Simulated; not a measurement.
# Si2Ni2, a composed functional: a self-consistent calculation at fixed positions

Program: an electronic-structure code (development build), plane waves with its own PAW datasets. The cell is a known structure type with other elements put in, at an estimated volume. It was generated, and needn't be a real material.

## Input

Lengths are in Å, energies in eV and positions fractional. Keys for the starting density, mixing and convergence are left out.

```yaml
crystal:
  lattice:
    - [1.618723, 2.803709, 0.0]
    - [-1.618723, 2.803709, 0.0]
    - [0.0, 0.0, 5.266177]
  atoms:
    - { symbol: Si, position: [0.66667, 0.66666, 0.0] }
    - { symbol: Si, position: [0.33334, 0.33333, 0.5] }
    - { symbol: Ni, position: [0.66667, 0.66666, 0.375] }
    - { symbol: Ni, position: [0.33334, 0.33333, 0.875] }
kpoints:
  mp_grid: { grid: [4, 4, 2], shift: [0, 0, 0] }
magnetization:
  spin_polarized: false
scf:
  occupations: { method: fermi_dirac, width: 0.0443 }
hamiltonian:
  pseudopotentials: { kind: paw }
  xc:
    exchange: pbe
    correlation: pbe
    exx: { coeff: 0.331, omega: 0.269 }
basis:
  ecutwfc: 420
```

## Result

The hybrid ran on the mesh above. Its free energy and density were then corrected to a 6×6×4 mesh, by adding the change that a PBE run showed between the two meshes.

- Free energy: -12943.0020 eV per cell, -3235.7505 eV per atom (its zero depends on the PAW datasets)
- Valence electrons: 44
- k-points at the start of the run: 8
- Spin: not polarised

Electrons near each atom are the smooth valence density's integral over a sphere (radii in Å: Si 1.40, Ni 1.38). The spheres may overlap, only waves up to 11 Å⁻¹ are summed, and the values aren't ionic charges.

| Atom | Electrons |
|---|---|
| Si 1 | 5.04 |
| Si 2 | 5.04 |
| Ni 3 | 18.96 |
| Ni 4 | 18.96 |

Long-wave Fourier components of the smooth valence density, as its integral over the cell times exp(-iG·r), in electrons:

| h k l | d, Å | Re | Im |
|---|---|---|---|
| 0 1 0 | 2.804 | -14.1 | 0.00 |
| 1 0 0 | 2.804 | -14.1 | 0.00 |
| 1 1 0 | 2.804 | -14.1 | 0.00 |
| 0 0 2 | 2.633 | 1.36 | 25.6 |
| 0 1 1 | 2.475 | 15.1 | -14.2 |
| 0 1 -1 | 2.475 | -15.1 | -14.2 |
| 1 0 1 | 2.475 | 15.1 | -14.2 |
| 1 0 -1 | 2.475 | -15.1 | -14.2 |
| 1 1 1 | 2.475 | -15.1 | 14.2 |
| 1 1 -1 | 2.475 | 15.1 | 14.2 |
| 0 1 2 | 1.919 | 0.00 | -10.1 |
| 0 1 -2 | 1.919 | 0.00 | 10.1 |
| 1 0 2 | 1.919 | 0.00 | -10.1 |
| 1 0 -2 | 1.919 | 0.00 | 10.1 |

This state isn't known to be the ground state.
